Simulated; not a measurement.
# Cs2LiAlF6, B3LYP5: a self-consistent calculation at fixed positions

Program: an electronic-structure code (development build), plane waves with its own PAW datasets. The cell is a known structure type with other elements put in, at an estimated volume. It was generated, and needn't be a real material.

## Input

Lengths are in Å, energies in eV and positions fractional. Keys for the starting density, mixing and convergence are left out.

```yaml
crystal:
  lattice:
    - [0.0, 4.021001, 4.021001]
    - [4.021001, 0.0, 4.021001]
    - [4.021001, 4.021001, 0.0]
  atoms:
    - { symbol: Cs, position: [0.25, 0.25, 0.25] }
    - { symbol: Cs, position: [0.75, 0.75, 0.75] }
    - { symbol: Li, position: [0.5, 0.5, 0.5] }
    - { symbol: Al, position: [0.0, 0.0, 0.0] }
    - { symbol: F, position: [0.7689, 0.2311, 0.2311] }
    - { symbol: F, position: [0.2311, 0.7689, 0.2311] }
    - { symbol: F, position: [0.2311, 0.7689, 0.7689] }
    - { symbol: F, position: [0.7689, 0.2311, 0.7689] }
    - { symbol: F, position: [0.2311, 0.2311, 0.7689] }
    - { symbol: F, position: [0.7689, 0.7689, 0.2311] }
kpoints:
  mp_grid: { grid: [2, 2, 2], shift: [0, 0, 0] }
magnetization:
  spin_polarized: false
scf:
  occupations: { method: methfessel_paxton, width: 0.1085 }
hamiltonian:
  pseudopotentials: { kind: paw }
  xc: b3lyp5
basis:
  ecutwfc: 420
```

## Result

The hybrid ran on the mesh above. Its free energy and density were then corrected to a 4×4×4 mesh, by adding the change that a BLYP run showed between the two meshes.

- Free energy: -16980.6206 eV per cell, -1698.0621 eV per atom (its zero depends on the PAW datasets)
- Valence electrons: 66
- k-points at the start of the run: 3
- Spin: not polarised

Electrons near each atom are the smooth valence density's integral over a sphere (radii in Å: Cs 1.40, Li 1.40, Al 1.40, F 0.96). The spheres may overlap, only waves up to 11 Å⁻¹ are summed, and the values aren't ionic charges.

| Atom | Electrons |
|---|---|
| Cs 1 | 6.81 |
| Cs 2 | 6.81 |
| Li 3 | 2.80 |
| Al 4 | 3.96 |
| F 5 | 6.80 |
| F 6 | 6.80 |
| F 7 | 6.80 |
| F 8 | 6.80 |
| F 9 | 6.80 |
| F 10 | 6.80 |

Long-wave Fourier components of the smooth valence density, as the integral over the cell of the density times exp(-iG·r), in electrons:

| h k l | d, Å | Re | Im |
|---|---|---|---|
| 0 0 1 | 4.643 | 3.61 | 0.00 |
| 0 1 0 | 4.643 | 3.61 | 0.00 |
| 1 0 0 | 4.643 | 3.61 | 0.00 |
| 1 1 1 | 4.643 | 3.61 | 0.00 |
| 0 1 1 | 4.021 | 6.20 | 0.00 |
| 1 0 1 | 4.021 | 6.20 | 0.00 |
| 1 1 0 | 4.021 | 6.20 | 0.00 |
| 0 1 -1 | 2.843 | -2.74 | 0.00 |
| 1 0 -1 | 2.843 | -2.74 | 0.00 |
| 1 1 2 | 2.843 | -2.74 | 0.00 |
| 1 -1 0 | 2.843 | -2.74 | 0.00 |
| 1 2 1 | 2.843 | -2.74 | 0.00 |
| 2 1 1 | 2.843 | -2.74 | 0.00 |
| 0 1 2 | 2.425 | -2.65 | 0.00 |

This state isn't known to be the ground state.
